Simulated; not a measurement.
# RhSnEr6, PBE: a self-consistent calculation at fixed positions

Program: an electronic-structure code (development build), plane waves with its own PAW datasets. The cell is a crystal's, with a point defect. It was generated, and needn't be a real material.

## Input

Lengths are in Å, energies in eV and positions fractional. Keys for the starting density, mixing and convergence are left out.

```yaml
crystal:
  lattice:
    - [-2.471469, 7.298164, 4.743494]
    - [5.034888, -0.09599, 0.196066]
    - [2.279489, 2.435275, -4.846524]
  atoms:
    - { symbol: Rh, position: [0.001338, 0.100348, 0.014641] }
    - { symbol: Sn, position: [0.50498, 0.949106, 0.538675] }
    - { symbol: Er, position: [0.301603, 0.434576, 0.259381] }
    - { symbol: Er, position: [0.736515, 0.542151, 0.792932] }
    - { symbol: Er, position: [0.096819, 0.742498, 0.630151] }
    - { symbol: Er, position: [0.628559, 0.854983, 0.139346] }
    - { symbol: Er, position: [0.373103, 0.2215, 0.833333] }
    - { symbol: Er, position: [0.8682, 0.269519, 0.360837] }
kpoints:
  mp_grid: { grid: [2, 4, 4], shift: [0.0, 0.0, 0.5] }
magnetization:
  spin_polarized: false
scf:
  occupations: { method: fermi_dirac }
  lower_state_search: "off"
hamiltonian:
  pseudopotentials: { kind: paw }
  xc: pbe
basis:
  ecutwfc: 420
```

## Result

- Free energy: -84944.6352 eV per cell, -10618.0794 eV per atom (its zero depends on the PAW datasets)
- Energy extrapolated to zero smearing: -84943.0178 eV per cell
- Valence electrons: 163
- k-points at the start of the run: 16
- Spin: not polarised

Electrons near each atom are the smooth valence density's integral over a sphere (radii in Å: Rh 1.40, Sn 1.40, Er 1.40). The spheres may overlap, only waves up to 11 Å⁻¹ are summed, and the values aren't ionic charges.

| Atom | Electrons |
|---|---|
| Rh 1 | 15.92 |
| Sn 2 | 12.33 |
| Er 3 | 20.01 |
| Er 4 | 20.03 |
| Er 5 | 19.94 |
| Er 6 | 20.10 |
| Er 7 | 20.06 |
| Er 8 | 20.01 |

Long-wave Fourier components of the smooth valence density, as its integral over the cell times exp(-iG·r), in electrons:

| h k l | d, Å | Re | Im |
|---|---|---|---|
| 1 0 0 | 8.652 | -3.04 | 4.85 |
| 0 0 1 | 5.476 | 3.85 | 1.92 |
| 1 0 -1 | 4.907 | -12.2 | 5.47 |
| 0 1 0 | 4.616 | -0.92 | -10.7 |
| 1 -1 0 | 4.493 | 6.75 | 7.61 |
| 1 0 1 | 4.390 | -3.23 | 6.10 |
| 1 -1 -1 | 4.337 | -27.7 | 5.55 |
| 2 0 0 | 4.326 | -3.66 | 7.76 |
| 0 1 1 | 4.236 | -5.46 | -13.4 |
| 1 1 0 | 3.752 | -14.2 | -1.14 |
| 2 0 -1 | 3.617 | -13.5 | -7.24 |
| 2 -1 -1 | 3.596 | 36.6 | 9.27 |
| 2 -1 0 | 3.561 | -18.9 | -18.6 |
| 1 1 1 | 3.429 | -8.57 | -13.0 |

This state isn't known to be the ground state.
